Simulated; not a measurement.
# Sr2B4Ir4, ωPBEh: a self-consistent calculation at fixed positions

Program: an electronic-structure code (development build), plane waves with its own PAW datasets. The cell is strained, with displaced atoms. It was generated, and needn't be a real material.

## Input

Lengths are in Å, energies in eV and positions fractional. Keys for the starting density, mixing and convergence are left out.

```yaml
crystal:
  lattice:
    - [0.077984, 4.683626, 3.152508]
    - [-0.018827, -4.587529, 3.002568]
    - [5.259099, 0.007146, -3.024913]
  atoms:
    - { symbol: Sr, position: [0.010281, 0.975847, 0.986677] }
    - { symbol: Sr, position: [0.743408, 0.25734, 0.485694] }
    - { symbol: B, position: [0.28145, 0.667729, 0.980986] }
    - { symbol: B, position: [0.676781, 0.324746, 0.979319] }
    - { symbol: B, position: [0.447913, 0.603007, 0.498085] }
    - { symbol: B, position: [0.095968, 0.96925, 0.513792] }
    - { symbol: Ir, position: [0.371299, 0.38538, 0.76276] }
    - { symbol: Ir, position: [0.630535, 0.639414, 0.295469] }
    - { symbol: Ir, position: [0.41385, 0.909773, 0.775682] }
    - { symbol: Ir, position: [0.151804, 0.639546, 0.248311] }
kpoints:
  mp_grid: { grid: [2, 3, 2], shift: [0, 0, 0] }
magnetization:
  spin_polarized: false
scf:
  occupations: { method: fermi_dirac, width: 0.0136 }
hamiltonian:
  pseudopotentials: { kind: paw }
  xc: wpbeh
basis:
  ecutwfc: 420
```

## Result

The hybrid ran on the mesh above. Its free energy and density were then corrected to a 4×4×4 mesh, by adding the change that a PBE run showed between the two meshes.

- Free energy: -55424.9529 eV per cell, -5542.4953 eV per atom (its zero depends on the PAW datasets)
- Valence electrons: 100
- k-points at the start of the run: 8
- Spin: not polarised

Electrons near each atom are the smooth valence density's integral over a sphere (radii in Å: Sr 1.40, B 1.15, Ir 1.40). The spheres may overlap, only waves up to 11 Å⁻¹ are summed, and the values aren't ionic charges.

| Atom | Electrons |
|---|---|
| Sr 1 | 8.16 |
| Sr 2 | 8.16 |
| B 3 | 3.27 |
| B 4 | 3.19 |
| B 5 | 3.65 |
| B 6 | 3.02 |
| Ir 7 | 16.51 |
| Ir 8 | 16.50 |
| Ir 9 | 16.52 |
| Ir 10 | 16.46 |

Long-wave Fourier components of the smooth valence density, as its integral over the cell times exp(-iG·r), in electrons:

| h k l | d, Å | Re | Im |
|---|---|---|---|
| 0 0 1 | 5.287 | -0.46 | 1.05 |
| 1 0 0 | 4.719 | -17.4 | -13.5 |
| 1 -1 0 | 4.633 | -0.34 | 1.18 |
| 1 0 -1 | 4.617 | -9.60 | 8.54 |
| 0 1 0 | 4.567 | -11.0 | 14.8 |
| 0 1 -1 | 4.551 | -13.1 | -14.7 |
| 1 -1 1 | 3.520 | 2.30 | 0.13 |
| 1 -1 -1 | 3.450 | 1.46 | -2.49 |
| 1 1 -1 | 3.076 | 0.85 | 9.37 |
| 1 0 1 | 2.956 | 15.6 | -21.2 |
| 0 1 1 | 2.897 | 20.9 | 15.6 |
| 0 1 -2 | 2.885 | 17.6 | -13.2 |
| 1 0 -2 | 2.881 | 19.6 | 23.4 |
| 2 -1 0 | 2.721 | -2.60 | 4.49 |

This state isn't known to be the ground state.
